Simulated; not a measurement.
# OSiH, a composed functional: a self-consistent calculation at fixed positions

Program: an electronic-structure code (development build), plane waves with its own PAW datasets. The system is an isolated atom, molecule or cluster in a periodic box.

## Input

Lengths are in Å, energies in eV and positions fractional. Keys for the starting density, mixing and convergence are left out.

```yaml
crystal:
  lattice:
    - [10.861175, 0.0, 0.0]
    - [0.0, 11.169308, 0.0]
    - [0.0, 0.0, 10.085722]
  atoms:
    - { symbol: O, position: [0.566449007, 0.409326346, 0.5555176] }
    - { symbol: Si, position: [0.496693656, 0.483611393, 0.4444824], spin: 1.0 }
    - { symbol: H, position: [0.433550993, 0.590673654, 0.48093762] }
kpoints:
  mp_grid: { grid: [1, 1, 1], shift: [0.0, 0.0, 0.0] }
magnetization:
  spin_polarized: true
scf:
  occupations: { method: fermi_dirac }
hamiltonian:
  pseudopotentials: { kind: paw }
  xc: { exchange: slater, correlation: pbe }
basis:
  ecutwfc: 420
```

## Result

- Free energy: -1152.3022 eV per cell, -384.1007 eV per atom (its zero depends on the PAW datasets)
- Energy extrapolated to zero smearing: -1152.3007 eV per cell
- Valence electrons: 11
- k-points at the start of the run: 1
- Spin: collinear
- Total spin moment of the cell: about 1.0 μB

Electrons near each atom are the smooth valence density's integral over a sphere (radii in Å: O 0.95, Si 1.40, H 0.66). The spheres may overlap, only waves up to 11 Å⁻¹ are summed, and the values aren't ionic charges. The spin moments are the program's own, from other spheres that don't overlap.

| Atom | Electrons | Spin moment, μB |
|---|---|---|
| O 1 | 5.58 | 0.17 |
| Si 2 | 4.30 | 0.04 |
| H 3 | 0.70 | 0.10 |

Long-wave Fourier components of the smooth valence density, as its integral over the cell times exp(-iG·r), in electrons:

| h k l | d, Å | Re | Im |
|---|---|---|---|
| 0 1 0 | 11.169 | -9.31 | -3.21 |
| 1 0 0 | 10.861 | -9.84 | 2.08 |
| 0 0 1 | 10.086 | -9.75 | 0.90 |
| 1 1 0 | 7.787 | 9.89 | 1.16 |
| 1 -1 0 | 7.787 | 6.78 | -4.55 |
| 0 1 1 | 7.486 | 9.28 | 2.22 |
| 0 1 -1 | 7.486 | 7.19 | 3.49 |
| 1 0 1 | 7.391 | 7.81 | -2.65 |
| 1 0 -1 | 7.391 | 9.63 | -1.11 |
| 1 1 1 | 6.163 | -8.98 | -0.07 |
| 1 1 -1 | 6.163 | -8.62 | -1.95 |
| 1 -1 1 | 6.163 | -4.28 | 4.20 |
| 1 -1 -1 | 6.163 | -7.63 | 3.94 |
| 0 2 0 | 5.585 | 5.19 | 4.94 |

This state isn't known to be the ground state.
